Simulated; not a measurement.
# Re2Sn2Si2, r2SCAN: a self-consistent calculation at fixed positions

Program: an electronic-structure code (development build), plane waves with its own PAW datasets. The cell is a known structure type with other elements put in, at an estimated volume. It was generated, and needn't be a real material.

## Input

Lengths are in Å, energies in eV and positions fractional. Keys for the starting density, mixing and convergence are left out.

```yaml
crystal:
  lattice:
    - [3.33320283, 0.0, 0.0]
    - [0.0, 3.33320283, 0.0]
    - [0.0, 0.0, 8.40448781]
  atoms:
    - { symbol: Re, position: [0.75, 0.75, 0.73063] }
    - { symbol: Re, position: [0.25, 0.25, 0.26937] }
    - { symbol: Sn, position: [0.25, 0.25, 0.9146] }
    - { symbol: Sn, position: [0.75, 0.75, 0.0854] }
    - { symbol: Si, position: [0.75, 0.75, 0.4152] }
    - { symbol: Si, position: [0.25, 0.25, 0.5848] }
kpoints:
  mp_grid: { grid: [5, 5, 2], shift: [0.0, 0.0, 0.5] }
magnetization:
  spin_polarized: false
scf:
  occupations: { method: fermi_dirac }
  lower_state_search: "off"
hamiltonian:
  pseudopotentials: { kind: paw }
  xc: r2scan
basis:
  ecutwfc: 500
```

## Result

- Free energy: -35114.3962 eV per cell, -5852.3994 eV per atom (its zero depends on the PAW datasets)
- Energy extrapolated to zero smearing: -35114.3148 eV per cell
- Valence electrons: 66
- k-points at the start of the run: 6
- Spin: not polarised

Electrons near each atom are the smooth valence density's integral over a sphere (radii in Å: Re 1.40, Sn 1.40, Si 1.40). The spheres may overlap, only waves up to 11 Å⁻¹ are summed, and the values aren't ionic charges.

| Atom | Electrons |
|---|---|
| Re 1 | 13.78 |
| Re 2 | 13.78 |
| Sn 3 | 12.74 |
| Sn 4 | 12.74 |
| Si 5 | 3.57 |
| Si 6 | 3.57 |

Long-wave Fourier components of the smooth valence density, as its integral over the cell times exp(-iG·r), in electrons:

| h k l | d, Å | Re | Im |
|---|---|---|---|
| 0 0 1 | 8.405 | 12.9 | 0.00 |
| 0 0 2 | 4.202 | -9.32 | 0.00 |
| 0 1 1 | 3.098 | -7.28 | 0.00 |
| 0 1 -1 | 3.098 | 7.28 | 0.00 |
| 1 0 1 | 3.098 | -7.28 | 0.00 |
| 1 0 -1 | 3.098 | 7.28 | 0.00 |
| 0 0 3 | 2.801 | 5.03 | 0.00 |
| 0 1 2 | 2.611 | 14.9 | 0.00 |
| 0 1 -2 | 2.611 | -14.9 | 0.00 |
| 1 0 2 | 2.611 | 14.9 | 0.00 |
| 1 0 -2 | 2.611 | -14.9 | 0.00 |
| 1 1 0 | 2.357 | -25.5 | 0.00 |
| 1 -1 0 | 2.357 | 25.5 | 0.00 |
| 1 1 1 | 2.269 | -8.72 | 0.00 |

This state isn't known to be the ground state.
